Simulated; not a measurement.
# SeBi2O2, PBE: a self-consistent calculation at fixed positions

Program: an electronic-structure code (development build), plane waves with its own PAW datasets. The cell is a slab in vacuum. It was generated, and needn't be a real material.

## Input

Lengths are in Å, energies in eV and positions fractional. Keys for the starting density, mixing and convergence are left out.

```yaml
crystal:
  lattice:
    - [5.679733, 0.0, 0.0]
    - [2.94544, -6.222496, 0.0]
    - [0.0, 0.0, 18.80876623]
  atoms:
    - { symbol: Se, position: [0.3528, 0.974985, 0.53978959] }
    - { symbol: Bi, position: [0.037691, 0.679481, 0.54808307] }
    - { symbol: Bi, position: [0.734233, 0.287132, 0.53661478] }
    - { symbol: O, position: [0.126106, 0.967943, 0.47526513] }
    - { symbol: O, position: [0.671829, 0.963406, 0.45191694] }
kpoints:
  mp_grid: { grid: [4, 3, 1], shift: [0.0, 0.0, 0.0] }
magnetization:
  spin_polarized: false
scf:
  occupations: { method: fermi_dirac }
  lower_state_search: "off"
hamiltonian:
  pseudopotentials: { kind: paw }
  xc: pbe
efield:
  axis: 3
  dipole_correction: true
  amplitude: -0.298
basis:
  ecutwfc: 420
```

## Result

- Free energy: -31389.4675 eV per cell, -6277.8935 eV per atom (its zero depends on the PAW datasets)
- Energy extrapolated to zero smearing: -31389.4145 eV per cell
- Valence electrons: 58
- k-points at the start of the run: 7
- Spin: not polarised

Electrons near each atom are the smooth valence density's integral over a sphere (radii in Å: Se 1.40, Bi 1.40, O 0.95). The spheres may overlap, only waves up to 11 Å⁻¹ are summed, and the values aren't ionic charges.

| Atom | Electrons |
|---|---|
| Se 1 | 15.05 |
| Bi 2 | 12.55 |
| Bi 3 | 12.54 |
| O 4 | 5.53 |
| O 5 | 5.24 |

Long-wave Fourier components of the smooth valence density, as its integral over the cell times exp(-iG·r), in electrons:

| h k l | d, Å | Re | Im |
|---|---|---|---|
| 0 0 1 | 18.809 | -55.2 | 8.86 |
| 0 0 2 | 9.404 | 47.3 | -16.1 |
| 0 0 3 | 6.270 | -36.2 | 20.7 |
| 0 1 0 | 6.223 | 17.0 | 3.82 |
| 0 1 1 | 5.908 | -17.0 | -4.66 |
| 0 1 -1 | 5.908 | -15.9 | -2.24 |
| 1 1 0 | 5.200 | 3.59 | -1.18 |
| 0 1 2 | 5.189 | 15.7 | 4.65 |
| 0 1 -2 | 5.189 | 13.9 | 0.26 |
| 1 0 0 | 5.134 | 3.09 | -1.16 |
| 1 1 1 | 5.012 | -2.87 | 2.20 |
| 1 1 -1 | 5.012 | -4.32 | 0.73 |
| 1 0 1 | 4.952 | -1.15 | 2.44 |
| 1 0 -1 | 4.952 | -4.53 | -0.01 |

This state isn't known to be the ground state.
